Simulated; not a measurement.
# Zn2Au4Se6Br4, PBE: a self-consistent calculation at fixed positions

Program: an electronic-structure code (development build), plane waves with its own PAW datasets. The cell is a known structure type with other elements put in, then strained and with its atoms displaced. It was generated, and needn't be a real material.

## Input

Lengths are in Å, energies in eV and positions fractional. Keys for the starting density, mixing and convergence are left out.

```yaml
crystal:
  lattice:
    - [-0.071153, 3.889392, 0.096422]
    - [9.84365, -2.13025, -0.062528]
    - [-4.326821, 1.771669, -10.028174]
  atoms:
    - { symbol: Zn, position: [0.331983, 0.158037, 0.468712] }
    - { symbol: Zn, position: [0.632273, 0.872204, 0.544838] }
    - { symbol: Au, position: [0.007227, 0.340158, 0.245589] }
    - { symbol: Au, position: [0.961009, 0.700278, 0.783577] }
    - { symbol: Au, position: [0.695718, 0.311911, 0.910278] }
    - { symbol: Au, position: [0.266693, 0.687105, 0.069225] }
    - { symbol: Se, position: [0.318377, 0.501842, 0.863205] }
    - { symbol: Se, position: [0.692131, 0.480314, 0.155582] }
    - { symbol: Se, position: [0.080688, 0.171475, 0.971003] }
    - { symbol: Se, position: [0.859128, 0.814092, 0.020586] }
    - { symbol: Se, position: [0.422808, 0.149064, 0.228044] }
    - { symbol: Se, position: [0.515947, 0.860779, 0.793584] }
    - { symbol: Br, position: [0.22063, 0.076371, 0.649764] }
    - { symbol: Br, position: [0.857858, 0.928904, 0.363624] }
    - { symbol: Br, position: [0.969903, 0.358667, 0.538994] }
    - { symbol: Br, position: [0.159874, 0.687364, 0.450561] }
kpoints:
  mp_grid: { grid: [5, 2, 2], shift: [0.0, 0.5, 0.0] }
magnetization:
  spin_polarized: false
scf:
  occupations: { method: fermi_dirac }
  lower_state_search: "off"
hamiltonian:
  pseudopotentials: { kind: paw }
  xc: pbe
basis:
  ecutwfc: 420
```

## Result

- Free energy: -103181.7731 eV per cell, -6448.8608 eV per atom (its zero depends on the PAW datasets)
- Energy extrapolated to zero smearing: -103181.5962 eV per cell
- Valence electrons: 224
- k-points at the start of the run: 10
- Spin: not polarised

Electrons near each atom are the smooth valence density's integral over a sphere (radii in Å: Zn 1.40, Au 1.40, Se 1.40, Br 1.40). The spheres may overlap, only waves up to 11 Å⁻¹ are summed, and the values aren't ionic charges.

| Atom | Electrons |
|---|---|
| Zn 1 | 11.17 |
| Zn 2 | 11.34 |
| Au 3 | 17.70 |
| Au 4 | 17.91 |
| Au 5 | 17.75 |
| Au 6 | 17.97 |
| Se 7 | 14.98 |
| Se 8 | 14.83 |
| Se 9 | 14.79 |
| Se 10 | 15.08 |
| Se 11 | 14.86 |
| Se 12 | 14.99 |
| Br 13 | 6.13 |
| Br 14 | 6.17 |
| Br 15 | 6.04 |
| Br 16 | 6.11 |

Long-wave Fourier components of the smooth valence density, as its integral over the cell times exp(-iG·r), in electrons:

| h k l | d, Å | Re | Im |
|---|---|---|---|
| 0 0 1 | 10.073 | 48.3 | 1.77 |
| 0 1 0 | 9.020 | -8.12 | -0.41 |
| 0 1 -1 | 8.599 | 4.11 | -0.51 |
| 0 1 1 | 5.701 | -58.4 | 11.4 |
| 0 1 -2 | 5.386 | 1.27 | 6.00 |
| 0 0 2 | 5.037 | 5.45 | 12.7 |
| 0 2 -1 | 4.893 | -11.1 | 2.23 |
| 0 2 0 | 4.510 | -39.7 | 8.48 |
| 0 2 -2 | 4.299 | -10.8 | 0.73 |
| 0 1 2 | 3.808 | 25.7 | 3.47 |
| 1 -1 1 | 3.795 | -7.30 | 0.02 |
| 1 0 0 | 3.781 | 5.35 | -3.36 |
| 1 -1 0 | 3.748 | -4.95 | -2.29 |
| 0 1 -3 | 3.648 | -42.3 | 4.35 |

This state isn't known to be the ground state.
